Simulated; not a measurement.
# O2Lu2Se, PBEsol: a self-consistent calculation at fixed positions

Program: an electronic-structure code (development build), plane waves with its own PAW datasets. The cell is a known structure type with other elements put in, then strained and with its atoms displaced. It was generated, and needn't be a real material.

## Input

Lengths are in Å, energies in eV and positions fractional. Keys for the starting density, mixing and convergence are left out.

```yaml
crystal:
  lattice:
    - [0.013227, 3.79126, -0.017675]
    - [3.768817, 0.013227, -0.004597]
    - [1.898296, 1.930215, -5.946025]
  atoms:
    - { symbol: O, position: [0.239667, 0.742421, 0.523287] }
    - { symbol: O, position: [0.770352, 0.215767, 0.508247] }
    - { symbol: Lu, position: [0.346239, 0.323961, 0.326443] }
    - { symbol: Lu, position: [0.647015, 0.672522, 0.678141] }
    - { symbol: Se, position: [0.986849, 0.959523, 0.993989] }
kpoints:
  mp_grid: { grid: [5, 5, 3], shift: [0.0, 0.0, 0.0] }
magnetization:
  spin_polarized: false
scf:
  occupations: { method: fermi_dirac, width: 0.0558 }
  lower_state_search: "off"
hamiltonian:
  pseudopotentials: { kind: paw }
  xc: pbesol
basis:
  ecutwfc: 420
```

## Result

- Free energy: -35778.5097 eV per cell, -7155.7019 eV per atom (its zero depends on the PAW datasets)
- Energy extrapolated to zero smearing: -35778.5097 eV per cell
- Valence electrons: 78
- k-points at the start of the run: 38
- Spin: not polarised

Electrons near each atom are the smooth valence density's integral over a sphere (radii in Å: O 0.95, Lu 1.40, Se 1.40). The spheres may overlap, only waves up to 11 Å⁻¹ are summed, and the values aren't ionic charges.

| Atom | Electrons |
|---|---|
| O 1 | 5.81 |
| O 2 | 5.82 |
| Lu 3 | 23.06 |
| Lu 4 | 23.32 |
| Se 5 | 15.02 |

Long-wave Fourier components of the smooth valence density, as its integral over the cell times exp(-iG·r), in electrons:

| h k l | d, Å | Re | Im |
|---|---|---|---|
| 0 0 1 | 5.935 | -16.8 | 1.98 |
| 1 0 1 | 3.621 | -5.74 | 1.40 |
| 1 0 0 | 3.602 | -8.96 | 0.55 |
| 0 1 1 | 3.595 | -11.8 | 3.53 |
| 0 1 0 | 3.590 | -4.63 | 3.04 |
| 0 0 2 | 2.967 | -0.77 | -0.39 |
| 1 0 2 | 2.750 | 42.8 | 1.34 |
| 0 1 2 | 2.732 | 43.3 | 2.64 |
| 0 1 -1 | 2.726 | 42.1 | 2.97 |
| 1 0 -1 | 2.725 | 41.0 | 1.53 |
| 1 1 1 | 2.682 | 33.0 | 4.23 |
| 1 -1 0 | 2.663 | 33.3 | -0.04 |
| 1 1 2 | 2.452 | 2.77 | 2.93 |
| 1 1 0 | 2.437 | 2.90 | 3.37 |

This state isn't known to be the ground state.
